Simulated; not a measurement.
# Mg4, HSE06: a self-consistent calculation at fixed positions

Program: an electronic-structure code (development build), plane waves with its own PAW datasets. The cell is strained, with displaced atoms. It was generated, and needn't be a real material.

## Input

Lengths are in Å, energies in eV and positions fractional. Keys for the starting density, mixing and convergence are left out.

```yaml
crystal:
  lattice:
    - [4.957583, 2.810696, 0.033612]
    - [-1.648937, 2.804478, 0.019778]
    - [3.314491, 0.04667, 5.246671]
  atoms:
    - { symbol: Mg, position: [0.044386, 0.620635, 0.228513] }
    - { symbol: Mg, position: [0.53984, 0.117417, 0.251422] }
    - { symbol: Mg, position: [0.465297, 0.819447, 0.763806] }
    - { symbol: Mg, position: [0.953632, 0.397877, 0.749797] }
kpoints:
  mp_grid: { grid: [2, 4, 2], shift: [0, 0, 0] }
magnetization:
  spin_polarized: false
scf:
  occupations: { method: fermi_dirac, width: 0.1243 }
hamiltonian:
  pseudopotentials: { kind: paw }
  xc: hse06
basis:
  ecutwfc: 420
```

## Result

The hybrid ran on the mesh above. Its free energy and density were then corrected to a 4×6×4 mesh, by adding the change that a PBE run showed between the two meshes.

- Free energy: -7696.2329 eV per cell, -1924.0582 eV per atom (its zero depends on the PAW datasets)
- Valence electrons: 40
- k-points at the start of the run: 12
- Spin: not polarised

Electrons near each atom are the smooth valence density's integral over a sphere (radii in Å: Mg 1.40). The spheres may overlap, only waves up to 11 Å⁻¹ are summed, and the values aren't ionic charges.

| Atom | Electrons |
|---|---|
| Mg 1 | 8.83 |
| Mg 2 | 8.82 |
| Mg 3 | 8.84 |
| Mg 4 | 8.82 |

Long-wave Fourier components of the smooth valence density, as its integral over the cell times exp(-iG·r), in electrons:

| h k l | d, Å | Re | Im |
|---|---|---|---|
| 0 0 1 | 5.239 | 1.84 | 0.05 |
| 1 0 1 | 5.031 | -0.38 | -0.49 |
| 1 0 0 | 4.981 | -0.22 | 0.37 |
| 0 1 0 | 3.117 | -2.63 | 2.33 |
| 0 1 -1 | 3.096 | 1.65 | 4.15 |
| 1 0 2 | 2.994 | 0.04 | -3.55 |
| 1 0 -1 | 2.962 | 1.05 | -0.42 |
| 2 0 1 | 2.849 | -12.3 | -0.08 |
| 1 -1 1 | 2.844 | -15.3 | 1.57 |
| 1 1 0 | 2.806 | -12.8 | -0.57 |
| 0 0 2 | 2.620 | -26.1 | -0.52 |
| 2 0 2 | 2.516 | -23.5 | -0.21 |
| 1 -1 0 | 2.505 | -21.5 | 1.34 |
| 1 -1 2 | 2.495 | 19.5 | -0.60 |

This state isn't known to be the ground state.
